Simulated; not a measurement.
# Pr2C6Al2, PBE +U: a self-consistent calculation at fixed positions

Program: an electronic-structure code (development build), plane waves with its own PAW datasets. The cell is a known structure type with other elements put in, at an estimated volume. It was generated, and needn't be a real material.

## Input

Lengths are in Å, energies in eV and positions fractional. Keys for the starting density, mixing and convergence are left out.

```yaml
crystal:
  lattice:
    - [2.65424639, 1.53243253, 4.31506543]
    - [-2.65424639, 1.53243253, 4.31506543]
    - [0.0, -3.06485503, 4.31506543]
  atoms:
    - { symbol: Pr, position: [0.25, 0.25, 0.25], spin: 2.0 }
    - { symbol: Pr, position: [0.75, 0.75, 0.75], spin: 2.0 }
    - { symbol: C, position: [0.7887, 0.7113, 0.25] }
    - { symbol: C, position: [0.25, 0.7887, 0.7113] }
    - { symbol: C, position: [0.7113, 0.25, 0.7887] }
    - { symbol: C, position: [0.2113, 0.2887, 0.75] }
    - { symbol: C, position: [0.75, 0.2113, 0.2887] }
    - { symbol: C, position: [0.2887, 0.75, 0.2113] }
    - { symbol: Al, position: [0.0, 0.0, 0.0] }
    - { symbol: Al, position: [0.5, 0.5, 0.5] }
kpoints:
  mp_grid: { grid: [4, 4, 4], shift: [0.0, 0.0, 0.0] }
magnetization:
  spin_polarized: true
scf:
  occupations: { method: fermi_dirac }
hamiltonian:
  pseudopotentials: { kind: paw }
  xc: pbe
  hubbard:
    projectors: all-electron-ortho-atomic
    sites: [{ species: Pr, l: f, u_eff: 6.75 }]
basis:
  ecutwfc: 420
```

## Result

- Free energy: -16434.2674 eV per cell, -1643.4267 eV per atom (its zero depends on the PAW datasets)
- Energy extrapolated to zero smearing: -16434.1737 eV per cell
- Valence electrons: 56
- k-points at the start of the run: 36 (the crystal's symmetry wasn't imposed)
- Spin: collinear
- Total spin moment of the cell: about 3.5 μB

Electrons near each atom are the smooth valence density's integral over a sphere (radii in Å: Pr 1.40, C 1.06, Al 1.40). The spheres may overlap, only waves up to 11 Å⁻¹ are summed, and the values aren't ionic charges. The spin moments are the program's own, from other spheres that don't overlap.

| Atom | Electrons | Spin moment, μB |
|---|---|---|
| Pr 1 | 10.64 | 1.83 |
| Pr 2 | 10.66 | 1.87 |
| C 3 | 3.76 | -0.05 |
| C 4 | 3.76 | -0.07 |
| C 5 | 3.77 | -0.03 |
| C 6 | 3.76 | -0.05 |
| C 7 | 3.76 | -0.05 |
| C 8 | 3.77 | -0.03 |
| Al 9 | 4.54 | 0.00 |
| Al 10 | 4.54 | 0.00 |

Long-wave Fourier components of the smooth valence density, as its integral over the cell times exp(-iG·r), in electrons:

| h k l | d, Å | Re | Im |
|---|---|---|---|
| 1 1 0 | 3.748 | -7.04 | 0.00 |
| 0 1 1 | 3.748 | -7.03 | 0.00 |
| 1 0 1 | 3.748 | -7.04 | 0.00 |
| 1 -1 0 | 2.654 | 5.60 | 0.01 |
| 0 1 -1 | 2.654 | 5.63 | 0.00 |
| 1 0 -1 | 2.654 | 5.60 | 0.00 |
| 1 2 1 | 2.646 | 6.03 | -0.01 |
| 2 1 1 | 2.646 | 6.02 | 0.00 |
| 1 1 2 | 2.646 | 6.03 | 0.00 |
| 1 2 0 | 2.261 | 3.01 | -0.01 |
| 2 1 0 | 2.261 | -3.01 | -0.02 |
| 0 2 1 | 2.261 | -3.00 | -0.01 |
| 2 0 1 | 2.261 | 3.01 | -0.01 |
| 0 1 2 | 2.261 | 3.00 | -0.01 |

This state isn't known to be the ground state. An open f shell has many self-consistent states, and a run often ends in a higher one.
